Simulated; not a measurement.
# AuO2, a composed functional: a self-consistent calculation at fixed positions

Program: an electronic-structure code (development build), plane waves with its own PAW datasets. The system is an isolated atom, molecule or cluster in a periodic box.

## Input

Lengths are in Å, energies in eV and positions fractional. Keys for the starting density, mixing and convergence are left out.

```yaml
crystal:
  lattice:
    - [15.335862, 0.0, 0.0]
    - [0.0, 15.335862, 0.0]
    - [0.0, 0.0, 15.335862]
  atoms:
    - { symbol: Au, position: [0.5, 0.5, 0.5] }
    - { symbol: O, position: [0.5, 0.5, 0.638146906] }
    - { symbol: O, position: [0.5, 0.5, 0.361853094] }
kpoints:
  mp_grid: { grid: [1, 1, 1], shift: [0.0, 0.0, 0.0] }
magnetization:
  spin_polarized: false
scf:
  occupations: { method: gaussian, width: 0.1005 }
  lower_state_search: "off"
hamiltonian:
  pseudopotentials: { kind: paw }
  xc: { exchange: r2scan, correlation: pbesol }
basis:
  ecutwfc: 500
```

## Result

- Free energy: -14305.3420 eV per cell, -4768.4473 eV per atom (its zero depends on the PAW datasets)
- Energy extrapolated to zero smearing: -14305.2968 eV per cell
- Valence electrons: 31
- k-points at the start of the run: 1
- Spin: not polarised

Electrons near each atom are the smooth valence density's integral over a sphere (radii in Å: Au 1.40, O 0.95). The spheres may overlap, only waves up to 11 Å⁻¹ are summed, and the values aren't ionic charges.

| Atom | Electrons |
|---|---|
| Au 1 | 17.50 |
| O 2 | 5.25 |
| O 3 | 5.25 |

Long-wave Fourier components of the smooth valence density, as its integral over the cell times exp(-iG·r), in electrons:

| h k l | d, Å | Re | Im |
|---|---|---|---|
| 0 0 1 | 15.336 | -26.1 | 0.00 |
| 0 1 0 | 15.336 | -30.5 | 0.00 |
| 1 0 0 | 15.336 | -30.5 | 0.00 |
| 0 1 1 | 10.844 | 25.6 | 0.00 |
| 0 1 -1 | 10.844 | 25.6 | 0.00 |
| 1 0 1 | 10.844 | 25.6 | 0.00 |
| 1 0 -1 | 10.844 | 25.6 | 0.00 |
| 1 1 0 | 10.844 | 29.9 | 0.00 |
| 1 -1 0 | 10.844 | 29.9 | 0.00 |
| 1 1 1 | 8.854 | -25.2 | 0.00 |
| 1 1 -1 | 8.854 | -25.2 | 0.00 |
| 1 -1 1 | 8.854 | -25.2 | 0.00 |
| 1 -1 -1 | 8.854 | -25.2 | 0.00 |
| 0 0 2 | 7.668 | 15.2 | 0.00 |

This state isn't known to be the ground state.
